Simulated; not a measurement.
# Bi2Na2Br2S4, PBE: a self-consistent calculation at fixed positions

Program: an electronic-structure code (development build), plane waves with its own PAW datasets. The cell is a known structure type with other elements put in, at an estimated volume. It was generated, and needn't be a real material.

## Input

Lengths are in Å, energies in eV and positions fractional. Keys for the starting density, mixing and convergence are left out.

```yaml
crystal:
  lattice:
    - [0.0, 3.940612, 0.0]
    - [6.373046, -1.970306, 0.0]
    - [0.175785, 0.0, -9.411825]
  atoms:
    - { symbol: Bi, position: [0.28313, 0.56626, 0.30409] }
    - { symbol: Bi, position: [0.71687, 0.43374, 0.69591] }
    - { symbol: Na, position: [0.0, 0.0, 0.5] }
    - { symbol: Na, position: [0.0, 0.0, 0.0] }
    - { symbol: Br, position: [0.63792, 0.27584, 0.0724] }
    - { symbol: Br, position: [0.36208, 0.72416, 0.9276] }
    - { symbol: S, position: [0.9196, 0.8392, 0.2559] }
    - { symbol: S, position: [0.0804, 0.1608, 0.7441] }
    - { symbol: S, position: [0.3567, 0.7134, 0.5534] }
    - { symbol: S, position: [0.6433, 0.2866, 0.4466] }
kpoints:
  mp_grid: { grid: [5, 3, 2], shift: [0.5, 0.5, 0.0] }
magnetization:
  spin_polarized: false
scf:
  occupations: { method: fermi_dirac, width: 0.0102 }
  lower_state_search: "off"
hamiltonian:
  pseudopotentials: { kind: paw }
  xc: pbe
basis:
  ecutwfc: 420
```

## Result

- Free energy: -36945.0174 eV per cell, -3694.5017 eV per atom (its zero depends on the PAW datasets)
- Energy extrapolated to zero smearing: -36945.0148 eV per cell
- Valence electrons: 86
- k-points at the start of the run: 16
- Spin: not polarised

Electrons near each atom are the smooth valence density's integral over a sphere (radii in Å: Bi 1.40, Na 1.40, Br 1.40, S 1.32). The spheres may overlap, only waves up to 11 Å⁻¹ are summed, and the values aren't ionic charges.

| Atom | Electrons |
|---|---|
| Bi 1 | 12.68 |
| Bi 2 | 12.68 |
| Na 3 | 8.53 |
| Na 4 | 8.50 |
| Br 5 | 6.03 |
| Br 6 | 6.03 |
| S 7 | 5.24 |
| S 8 | 5.24 |
| S 9 | 5.27 |
| S 10 | 5.27 |

Long-wave Fourier components of the smooth valence density, as its integral over the cell times exp(-iG·r), in electrons:

| h k l | d, Å | Re | Im |
|---|---|---|---|
| 0 0 1 | 9.412 | -8.46 | 0.00 |
| 0 1 0 | 6.372 | -5.38 | 0.00 |
| 0 1 1 | 5.323 | 16.6 | 0.00 |
| 0 1 -1 | 5.231 | -1.75 | 0.00 |
| 0 0 2 | 4.706 | 2.63 | 0.00 |
| 0 1 2 | 3.820 | 14.9 | 0.00 |
| 1 0 0 | 3.765 | 7.14 | 0.00 |
| 1 -1 0 | 3.765 | 7.14 | 0.00 |
| 0 1 -2 | 3.752 | 29.4 | 0.00 |
| 1 0 1 | 3.502 | -8.67 | 0.00 |
| 1 -1 -1 | 3.502 | -8.67 | 0.00 |
| 1 0 -1 | 3.489 | 9.89 | 0.00 |
| 1 -1 1 | 3.489 | 9.89 | 0.00 |
| 0 2 0 | 3.186 | 11.1 | 0.00 |

This state isn't known to be the ground state.
